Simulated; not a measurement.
# Li16Cl15, r2SCAN: a self-consistent calculation at fixed positions

Program: an electronic-structure code (development build), plane waves with its own PAW datasets. The cell is a crystal's, with a point defect. It was generated, and needn't be a real material.

## Input

Lengths are in Å, energies in eV and positions fractional. Keys for the starting density, mixing and convergence are left out.

```yaml
crystal:
  lattice:
    - [-5.21149597, 5.21149597, 5.21149597]
    - [5.21149597, -5.21149597, 5.21149597]
    - [5.21149597, 5.21149597, -5.21149597]
  atoms:
    - { symbol: Li, position: [0.997674845, 0.997674845, 0.0] }
    - { symbol: Li, position: [0.997674845, 0.25, 0.747674845] }
    - { symbol: Li, position: [0.0, 0.5, 0.5] }
    - { symbol: Li, position: [0.0, 0.75, 0.25] }
    - { symbol: Li, position: [0.25, 0.997674845, 0.747674845] }
    - { symbol: Li, position: [0.25, 0.25, 0.5] }
    - { symbol: Li, position: [0.25, 0.502325155, 0.252325155] }
    - { symbol: Li, position: [0.25, 0.75, 0.0] }
    - { symbol: Li, position: [0.5, 0.0, 0.5] }
    - { symbol: Li, position: [0.502325155, 0.25, 0.252325155] }
    - { symbol: Li, position: [0.502325155, 0.502325155, 0.0] }
    - { symbol: Li, position: [0.5, 0.75, 0.75] }
    - { symbol: Li, position: [0.75, 0.0, 0.25] }
    - { symbol: Li, position: [0.75, 0.25, 0.0] }
    - { symbol: Li, position: [0.75, 0.5, 0.75] }
    - { symbol: Li, position: [0.75, 0.75, 0.5] }
    - { symbol: Cl, position: [0.5, 0.5, 0.5] }
    - { symbol: Cl, position: [0.5, 0.75, 0.25] }
    - { symbol: Cl, position: [0.5, 0.0, 0.0] }
    - { symbol: Cl, position: [0.5, 0.25, 0.75] }
    - { symbol: Cl, position: [0.75, 0.5, 0.25] }
    - { symbol: Cl, position: [0.75, 0.75, 0.0] }
    - { symbol: Cl, position: [0.75, 0.0, 0.75] }
    - { symbol: Cl, position: [0.75, 0.25, 0.5] }
    - { symbol: Cl, position: [0.0, 0.5, 0.0] }
    - { symbol: Cl, position: [0.0, 0.75, 0.75] }
    - { symbol: Cl, position: [0.0, 0.0, 0.5] }
    - { symbol: Cl, position: [0.0, 0.25, 0.25] }
    - { symbol: Cl, position: [0.25, 0.5, 0.75] }
    - { symbol: Cl, position: [0.25, 0.75, 0.5] }
    - { symbol: Cl, position: [0.25, 0.0, 0.25] }
kpoints:
  mp_grid: { grid: [3, 3, 3], shift: [0.0, 0.0, 0.0] }
magnetization:
  spin_polarized: true
  initial_magnetization: 1.0
scf:
  occupations: { method: fermi_dirac, width: 0.0551 }
hamiltonian:
  pseudopotentials: { kind: paw }
  xc: r2scan
basis:
  ecutwfc: 500
```

## Result

- Free energy: -19595.9216 eV per cell, -632.1265 eV per atom (its zero depends on the PAW datasets)
- Energy extrapolated to zero smearing: -19595.9215 eV per cell
- Valence electrons: 153
- k-points at the start of the run: 4
- Spin: collinear
- Total spin moment of the cell: about -1.0 μB

Electrons near each atom are the smooth valence density's integral over a sphere (radii in Å: Li 1.40, Cl 1.28). The spheres may overlap, only waves up to 11 Å⁻¹ are summed, and the values aren't ionic charges. The spin moments are the program's own, from other spheres that don't overlap.

| Atom | Electrons | Spin moment, μB |
|---|---|---|
| Li 1 | 2.52 | -0.02 |
| Li 2 | 2.52 | -0.02 |
| Li 3 | 2.57 | 0.00 |
| Li 4 | 2.57 | 0.00 |
| Li 5 | 2.52 | -0.02 |
| Li 6 | 2.57 | 0.00 |
| Li 7 | 2.52 | -0.02 |
| Li 8 | 2.57 | 0.00 |
| Li 9 | 2.57 | 0.00 |
| Li 10 | 2.52 | -0.02 |
| Li 11 | 2.52 | -0.02 |
| Li 12 | 2.57 | 0.00 |
| Li 13 | 2.57 | 0.00 |
| Li 14 | 2.57 | 0.00 |
| Li 15 | 2.57 | 0.00 |
| Li 16 | 2.57 | 0.00 |
| Cl 17 | 6.27 | -0.01 |
| Cl 18 | 6.27 | -0.01 |
| Cl 19 | 6.27 | -0.01 |
| Cl 20 | 6.27 | -0.01 |
| Cl 21 | 6.27 | -0.01 |
| Cl 22 | 6.27 | 0.00 |
| Cl 23 | 6.27 | -0.01 |
| Cl 24 | 6.27 | 0.00 |
| Cl 25 | 6.27 | -0.01 |
| Cl 26 | 6.27 | -0.01 |
| Cl 27 | 6.27 | -0.01 |
| Cl 28 | 6.27 | -0.01 |
| Cl 29 | 6.27 | -0.01 |
| Cl 30 | 6.27 | 0.00 |
| Cl 31 | 6.27 | -0.01 |

Long-wave Fourier components of the smooth valence density, as its integral over the cell times exp(-iG·r), in electrons:

| h k l | d, Å | Re | Im |
|---|---|---|---|
| 0 0 1 | 7.370 | -6.37 | 0.00 |
| 0 1 0 | 7.370 | 0.00 | 6.37 |
| 0 1 -1 | 7.370 | 0.00 | 6.37 |
| 1 0 0 | 7.370 | 0.00 | 6.37 |
| 1 0 -1 | 7.370 | 0.00 | 6.37 |
| 1 -1 0 | 7.370 | -6.37 | 0.00 |
| 1 1 -1 | 5.212 | 5.54 | 0.00 |
| 1 -1 1 | 5.212 | -5.54 | 0.00 |
| 1 -1 -1 | 5.212 | -5.54 | 0.00 |
| 0 2 -1 | 4.255 | 5.05 | 0.00 |
| 1 1 0 | 4.255 | 5.05 | 0.00 |
| 1 1 -2 | 4.255 | 5.05 | 0.00 |
| 2 0 -1 | 4.255 | 5.05 | 0.00 |
| 0 1 1 | 4.255 | 0.00 | 5.05 |

This state isn't known to be the ground state.
